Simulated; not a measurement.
# CoN6C6H3, PBE: a self-consistent calculation at fixed positions

Program: an electronic-structure code (development build), plane waves with its own PAW datasets. The cell is strained, with displaced atoms. It was generated, and needn't be a real material.

## Input

Lengths are in Å, energies in eV and positions fractional. Keys for the starting density, mixing and convergence are left out.

```yaml
crystal:
  lattice:
    - [6.397595, 0.000285, -0.003033]
    - [-3.198551, 5.504206, 0.000472]
    - [-0.002705, -0.001075, 5.690356]
  atoms:
    - { symbol: Co, position: [0.01403, 0.992072, 0.001231] }
    - { symbol: "N", position: [0.368453, 0.012972, 0.336456] }
    - { symbol: "N", position: [0.992147, 0.368284, 0.330122] }
    - { symbol: "N", position: [0.617641, 0.623054, 0.295848] }
    - { symbol: "N", position: [0.014918, 0.620591, 0.678887] }
    - { symbol: "N", position: [0.623294, 0.00299, 0.666473] }
    - { symbol: "N", position: [0.374893, 0.374291, 0.670104] }
    - { symbol: C, position: [0.240048, 0.987746, 0.206563] }
    - { symbol: C, position: [0.980498, 0.22654, 0.205951] }
    - { symbol: C, position: [0.77536, 0.767973, 0.189155] }
    - { symbol: C, position: [0.001785, 0.776624, 0.792776] }
    - { symbol: C, position: [0.768145, 0.013918, 0.800809] }
    - { symbol: C, position: [0.2301, 0.21472, 0.810781] }
    - { symbol: H, position: [0.483884, 0.989706, 0.503306] }
    - { symbol: H, position: [0.991728, 0.503269, 0.472794] }
    - { symbol: H, position: [0.519041, 0.49639, 0.495915] }
kpoints:
  mp_grid: { grid: [3, 3, 3], shift: [0.0, 0.0, 0.0] }
magnetization:
  spin_polarized: false
scf:
  occupations: { method: fermi_dirac }
  lower_state_search: "off"
hamiltonian:
  pseudopotentials: { kind: paw }
  xc: pbe
basis:
  ecutwfc: 420
```

## Result

- Free energy: -8976.1860 eV per cell, -561.0116 eV per atom (its zero depends on the PAW datasets)
- Energy extrapolated to zero smearing: -8976.1860 eV per cell
- Valence electrons: 74
- k-points at the start of the run: 14
- Spin: not polarised

Electrons near each atom are the smooth valence density's integral over a sphere (radii in Å: Co 1.39, N 1.02, C 1.06, H 0.66). The spheres may overlap, only waves up to 11 Å⁻¹ are summed, and the values aren't ionic charges.

| Atom | Electrons |
|---|---|
| Co 1 | 18.59 |
| N 2 | 5.70 |
| N 3 | 5.54 |
| N 4 | 5.42 |
| N 5 | 5.23 |
| N 6 | 5.37 |
| N 7 | 5.15 |
| C 8 | 5.10 |
| C 9 | 4.73 |
| C 10 | 4.77 |
| C 11 | 4.48 |
| C 12 | 4.49 |
| C 13 | 4.37 |
| H 14 | 0.74 |
| H 15 | 0.75 |
| H 16 | 0.63 |

Long-wave Fourier components of the smooth valence density, as the integral over the cell of the density times exp(-iG·r), in electrons:

| h k l | d, Å | Re | Im |
|---|---|---|---|
| 0 0 1 | 5.690 | 7.29 | -0.47 |
| 1 0 0 | 5.532 | 18.8 | -1.52 |
| 1 -1 0 | 5.531 | 17.9 | -2.71 |
| 0 1 0 | 5.504 | 19.5 | 0.14 |
| 1 0 -1 | 3.968 | 17.3 | -0.47 |
| 1 -1 -1 | 3.967 | 19.4 | -1.13 |
| 1 -1 1 | 3.965 | 19.1 | -2.60 |
| 1 0 1 | 3.964 | 18.8 | -0.13 |
| 0 1 -1 | 3.957 | 17.4 | 1.35 |
| 0 1 1 | 3.955 | 17.7 | 1.98 |
| 2 -1 0 | 3.199 | -3.15 | -2.31 |
| 1 1 0 | 3.183 | 0.32 | -0.83 |
| 1 -2 0 | 3.183 | -0.86 | -3.50 |
| 0 0 2 | 2.845 | -7.74 | -0.57 |

This state isn't known to be the ground state. Spin polarisation was switched off, and a magnetic state may lie much lower.
